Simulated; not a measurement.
# C10Y4, r2SCAN: a self-consistent calculation at fixed positions

Program: an electronic-structure code (development build), plane waves with its own PAW datasets. The cell is a slab in vacuum. It was generated, and needn't be a real material.

## Input

Lengths are in Å, energies in eV and positions fractional. Keys for the starting density, mixing and convergence are left out.

```yaml
crystal:
  lattice:
    - [5.103424, 0.0, 0.0]
    - [-1.523048, -6.826013, 0.0]
    - [0.0, 0.0, 20.64532693]
  atoms:
    - { symbol: C, position: [0.771793, 0.023996, 0.44225436] }
    - { symbol: C, position: [0.40107, 0.094266, 0.55365662] }
    - { symbol: C, position: [0.719468, 0.831108, 0.46016396] }
    - { symbol: C, position: [0.310717, 0.922576, 0.56747114] }
    - { symbol: C, position: [0.845641, 0.227401, 0.4293657] }
    - { symbol: C, position: [0.424024, 0.308811, 0.54613644] }
    - { symbol: C, position: [0.732319, 0.615958, 0.47332233] }
    - { symbol: C, position: [0.319073, 0.696574, 0.58828455] }
    - { symbol: C, position: [0.853484, 0.450805, 0.41171545] }
    - { symbol: C, position: [0.462605, 0.505818, 0.5238508] }
    - { symbol: "Y", position: [0.34446, 0.27957, 0.42843811] }
    - { symbol: "Y", position: [0.939789, 0.37311, 0.54788789] }
    - { symbol: "Y", position: [0.190677, 0.75639, 0.45543521] }
    - { symbol: "Y", position: [0.834079, 0.872552, 0.57239526] }
kpoints:
  mp_grid: { grid: [4, 3, 1], shift: [0.0, 0.0, 0.0] }
magnetization:
  spin_polarized: false
scf:
  occupations: { method: fermi_dirac }
  lower_state_search: "off"
hamiltonian:
  pseudopotentials: { kind: paw }
  xc: r2scan
efield:
  axis: 3
  dipole_correction: true
basis:
  ecutwfc: 500
```

## Result

- Free energy: -17944.4025 eV per cell, -1281.7430 eV per atom (its zero depends on the PAW datasets)
- Energy extrapolated to zero smearing: -17944.3272 eV per cell
- Valence electrons: 84
- k-points at the start of the run: 7
- Spin: not polarised

Electrons near each atom are the smooth valence density's integral over a sphere (radii in Å: C 1.06, Y 1.40). The spheres may overlap, only waves up to 11 Å⁻¹ are summed, and the values aren't ionic charges.

| Atom | Electrons |
|---|---|
| C 1 | 4.29 |
| C 2 | 4.54 |
| C 3 | 4.39 |
| C 4 | 4.59 |
| C 5 | 4.19 |
| C 6 | 4.34 |
| C 7 | 3.89 |
| C 8 | 3.50 |
| C 9 | 3.63 |
| C 10 | 3.98 |
| Y 11 | 8.92 |
| Y 12 | 8.87 |
| Y 13 | 8.96 |
| Y 14 | 8.94 |

Long-wave Fourier components of the smooth valence density, as its integral over the cell times exp(-iG·r), in electrons:

| h k l | d, Å | Re | Im |
|---|---|---|---|
| 0 0 1 | 20.645 | -76.8 | 0.19 |
| 0 0 2 | 10.323 | 57.5 | -0.32 |
| 0 0 3 | 6.882 | -32.1 | 0.36 |
| 0 1 0 | 6.826 | -1.79 | 0.51 |
| 0 1 1 | 6.481 | -2.48 | 1.99 |
| 0 1 -1 | 6.481 | 6.15 | -3.22 |
| 0 1 2 | 5.694 | 4.40 | -3.12 |
| 0 1 -2 | 5.694 | -8.49 | 5.05 |
| 0 0 4 | 5.161 | 7.27 | -0.33 |
| 1 0 0 | 4.981 | 1.79 | 0.55 |
| 0 1 3 | 4.846 | -2.64 | 2.26 |
| 0 1 -3 | 4.846 | 7.78 | -5.38 |
| 1 0 1 | 4.842 | -0.79 | -0.97 |
| 1 0 -1 | 4.842 | -2.21 | -0.11 |

This state isn't known to be the ground state.
